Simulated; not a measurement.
# Ba2Pd4Sn4, PBE: a self-consistent calculation at fixed positions

Program: an electronic-structure code (development build), plane waves with its own PAW datasets. The cell is a known structure type with other elements put in, then strained and with its atoms displaced. It was generated, and needn't be a real material.

## Input

Lengths are in Å, energies in eV and positions fractional. Keys for the starting density, mixing and convergence are left out.

```yaml
crystal:
  lattice:
    - [5.035379, 0.111747, 0.017868]
    - [0.111747, 4.819666, 0.113444]
    - [0.041797, 0.265369, 10.665891]
  atoms:
    - { symbol: Ba, position: [0.255087, 0.221912, 0.732726] }
    - { symbol: Ba, position: [0.721005, 0.867346, 0.255107] }
    - { symbol: Pd, position: [0.259316, 0.222871, 0.14878] }
    - { symbol: Pd, position: [0.722372, 0.756252, 0.875079] }
    - { symbol: Pd, position: [0.77513, 0.234139, 0.486676] }
    - { symbol: Pd, position: [0.253228, 0.758042, 0.487713] }
    - { symbol: Sn, position: [0.220783, 0.215436, 0.366527] }
    - { symbol: Sn, position: [0.700667, 0.763309, 0.610628] }
    - { symbol: Sn, position: [0.723887, 0.22507, 0.964281] }
    - { symbol: Sn, position: [0.257744, 0.828337, 0.966979] }
kpoints:
  mp_grid: { grid: [4, 4, 2], shift: [0.5, 0.0, 0.0] }
magnetization:
  spin_polarized: false
scf:
  occupations: { method: gaussian, width: 0.1372 }
  lower_state_search: "off"
hamiltonian:
  pseudopotentials: { kind: paw }
  xc: pbe
basis:
  ecutwfc: 420
```

## Result

- Free energy: -63891.3118 eV per cell, -6389.1312 eV per atom (its zero depends on the PAW datasets)
- Energy extrapolated to zero smearing: -63891.2903 eV per cell
- Valence electrons: 148
- k-points at the start of the run: 16
- Spin: not polarised

Electrons near each atom are the smooth valence density's integral over a sphere (radii in Å: Ba 1.40, Pd 1.40, Sn 1.40). The spheres may overlap, only waves up to 11 Å⁻¹ are summed, and the values aren't ionic charges.

| Atom | Electrons |
|---|---|
| Ba 1 | 7.41 |
| Ba 2 | 7.42 |
| Pd 3 | 17.38 |
| Pd 4 | 17.44 |
| Pd 5 | 17.30 |
| Pd 6 | 17.30 |
| Sn 7 | 12.58 |
| Sn 8 | 12.29 |
| Sn 9 | 12.32 |
| Sn 10 | 12.30 |

Long-wave Fourier components of the smooth valence density, as its integral over the cell times exp(-iG·r), in electrons:

| h k l | d, Å | Re | Im |
|---|---|---|---|
| 0 0 1 | 10.657 | -6.42 | -0.23 |
| 0 0 2 | 5.328 | 34.4 | 14.4 |
| 1 0 0 | 5.031 | -6.60 | -0.99 |
| 0 1 0 | 4.812 | 21.0 | -2.23 |
| 1 0 1 | 4.560 | -30.3 | -3.22 |
| 1 0 -1 | 4.540 | 19.7 | 5.66 |
| 0 1 1 | 4.467 | -22.4 | -4.49 |
| 0 1 -1 | 4.308 | 29.6 | 4.26 |
| 1 0 2 | 3.669 | -8.93 | 8.56 |
| 0 1 2 | 3.660 | -5.11 | 9.32 |
| 1 0 -2 | 3.648 | 9.97 | 3.72 |
| 1 1 0 | 3.558 | -8.87 | -10.8 |
| 0 0 3 | 3.552 | -18.5 | 12.8 |
| 0 1 -2 | 3.489 | 10.4 | 4.34 |

This state isn't known to be the ground state.
